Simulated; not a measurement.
# LaBAl2Ru2, a composed functional: a self-consistent calculation at fixed positions

Program: an electronic-structure code (development build), plane waves with its own PAW datasets. The cell is a slab in vacuum. It was generated, and needn't be a real material.

## Input

Lengths are in Å, energies in eV and positions fractional. Keys for the starting density, mixing and convergence are left out.

```yaml
crystal:
  lattice:
    - [6.991329, 0.0, 0.0]
    - [-0.090284, 4.226467, 0.0]
    - [0.0, 0.0, 11.422519]
  atoms:
    - { symbol: La, position: [0.642933, 0.006743, 0.120812] }
    - { symbol: B, position: [0.318458, 0.002701, 0.27125] }
    - { symbol: Al, position: [0.30494, 0.49861, 0.043495] }
    - { symbol: Al, position: [0.979544, 0.506973, 0.190979] }
    - { symbol: Ru, position: [0.136658, 0.002791, 0.113343] }
    - { symbol: Ru, position: [0.315916, 0.491588, 0.267165] }
kpoints:
  mp_grid: { grid: [3, 4, 1], shift: [0.0, 0.0, 0.0] }
magnetization:
  spin_polarized: false
scf:
  occupations: { method: fermi_dirac }
  lower_state_search: "off"
hamiltonian:
  pseudopotentials: { kind: paw }
  xc: { exchange: r2scan, correlation: pbe }
basis:
  ecutwfc: 500
```

## Result

- Free energy: -19277.3218 eV per cell, -3212.8870 eV per atom (its zero depends on the PAW datasets)
- Energy extrapolated to zero smearing: -19277.2227 eV per cell
- Valence electrons: 52
- k-points at the start of the run: 7
- Spin: not polarised

Electrons near each atom are the smooth valence density's integral over a sphere (radii in Å: La 1.40, B 1.15, Al 1.40, Ru 1.40). The spheres may overlap, only waves up to 11 Å⁻¹ are summed, and the values aren't ionic charges.

| Atom | Electrons |
|---|---|
| La 1 | 8.11 |
| B 2 | 2.75 |
| Al 3 | 2.11 |
| Al 4 | 2.16 |
| Ru 5 | 15.18 |
| Ru 6 | 15.22 |

Long-wave Fourier components of the smooth valence density, as its integral over the cell times exp(-iG·r), in electrons:

| h k l | d, Å | Re | Im |
|---|---|---|---|
| 0 0 1 | 11.422 | 20.4 | -38.4 |
| 1 0 0 | 6.990 | -1.42 | -21.7 |
| 1 0 1 | 5.962 | -13.7 | -1.14 |
| 1 0 -1 | 5.962 | 21.8 | -6.09 |
| 0 0 2 | 5.711 | -13.3 | -20.5 |
| 1 0 2 | 4.423 | 3.39 | 4.58 |
| 1 0 -2 | 4.423 | 7.31 | 16.7 |
| 0 1 0 | 4.226 | 5.62 | -1.13 |
| 0 1 1 | 3.964 | 11.5 | -0.74 |
| 0 1 -1 | 3.964 | 13.4 | 0.23 |
| 0 0 3 | 3.808 | -6.13 | -1.76 |
| 1 -1 0 | 3.651 | 7.87 | 4.51 |
| 1 1 0 | 3.583 | 6.67 | 4.97 |
| 2 0 0 | 3.495 | -10.8 | -5.40 |

This state isn't known to be the ground state.
